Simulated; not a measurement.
# Ni5Zr, r2SCAN: a self-consistent calculation at fixed positions

Program: an electronic-structure code (development build), plane waves with its own PAW datasets. The cell is a known structure type with other elements put in, then strained and with its atoms displaced. It was generated, and needn't be a real material.

## Input

Lengths are in Å, energies in eV and positions fractional. Keys for the starting density, mixing and convergence are left out.

```yaml
crystal:
  lattice:
    - [2.301046, 3.968722, 0.01064]
    - [-2.294555, 3.964975, -0.0094]
    - [0.01613, 0.000576, 3.697534]
  atoms:
    - { symbol: Ni, position: [0.486138, 0.507866, 0.51225] }
    - { symbol: Ni, position: [0.506707, 0.985137, 0.516707] }
    - { symbol: Ni, position: [0.996368, 0.486633, 0.495004] }
    - { symbol: Zr, position: [0.004549, 0.990365, 0.009309] }
    - { symbol: Ni, position: [0.331235, 0.319183, 0.999995] }
    - { symbol: Ni, position: [0.692219, 0.652034, 0.002508] }
kpoints:
  mp_grid: { grid: [5, 5, 5], shift: [0.5, 0.5, 0.5] }
magnetization:
  spin_polarized: false
scf:
  occupations: { method: fermi_dirac }
  lower_state_search: "off"
hamiltonian:
  pseudopotentials: { kind: paw }
  xc: r2scan
basis:
  ecutwfc: 500
```

## Result

- Free energy: -33422.4008 eV per cell, -5570.4001 eV per atom (its zero depends on the PAW datasets)
- Energy extrapolated to zero smearing: -33422.2976 eV per cell
- Valence electrons: 102
- k-points at the start of the run: 63
- Spin: not polarised

Electrons near each atom are the smooth valence density's integral over a sphere (radii in Å: Ni 1.38, Zr 1.40). The spheres may overlap, only waves up to 11 Å⁻¹ are summed, and the values aren't ionic charges.

| Atom | Electrons |
|---|---|
| Ni 1 | 18.42 |
| Ni 2 | 18.49 |
| Ni 3 | 18.56 |
| Zr 4 | 10.11 |
| Ni 5 | 18.44 |
| Ni 6 | 18.52 |

Long-wave Fourier components of the smooth valence density, as its integral over the cell times exp(-iG·r), in electrons:

| h k l | d, Å | Re | Im |
|---|---|---|---|
| 1 0 0 | 3.979 | -20.3 | 0.39 |
| 0 1 0 | 3.974 | -22.7 | -0.01 |
| 1 1 0 | 3.967 | -24.8 | -1.88 |
| 0 0 1 | 3.697 | -7.41 | 1.57 |
| 1 0 1 | 2.719 | 7.28 | -2.05 |
| 0 1 -1 | 2.717 | 5.24 | -2.20 |
| 1 1 1 | 2.705 | 2.99 | 1.33 |
| 1 1 -1 | 2.704 | 3.33 | 1.61 |
| 1 0 -1 | 2.698 | 6.78 | 3.92 |
| 0 1 1 | 2.697 | 5.13 | -1.04 |
| 1 -1 0 | 2.298 | 15.2 | -0.28 |
| 2 1 0 | 2.294 | 15.4 | -4.15 |
| 1 2 0 | 2.291 | 15.2 | 3.50 |
| 2 0 0 | 1.990 | 20.8 | 3.20 |

This state isn't known to be the ground state.
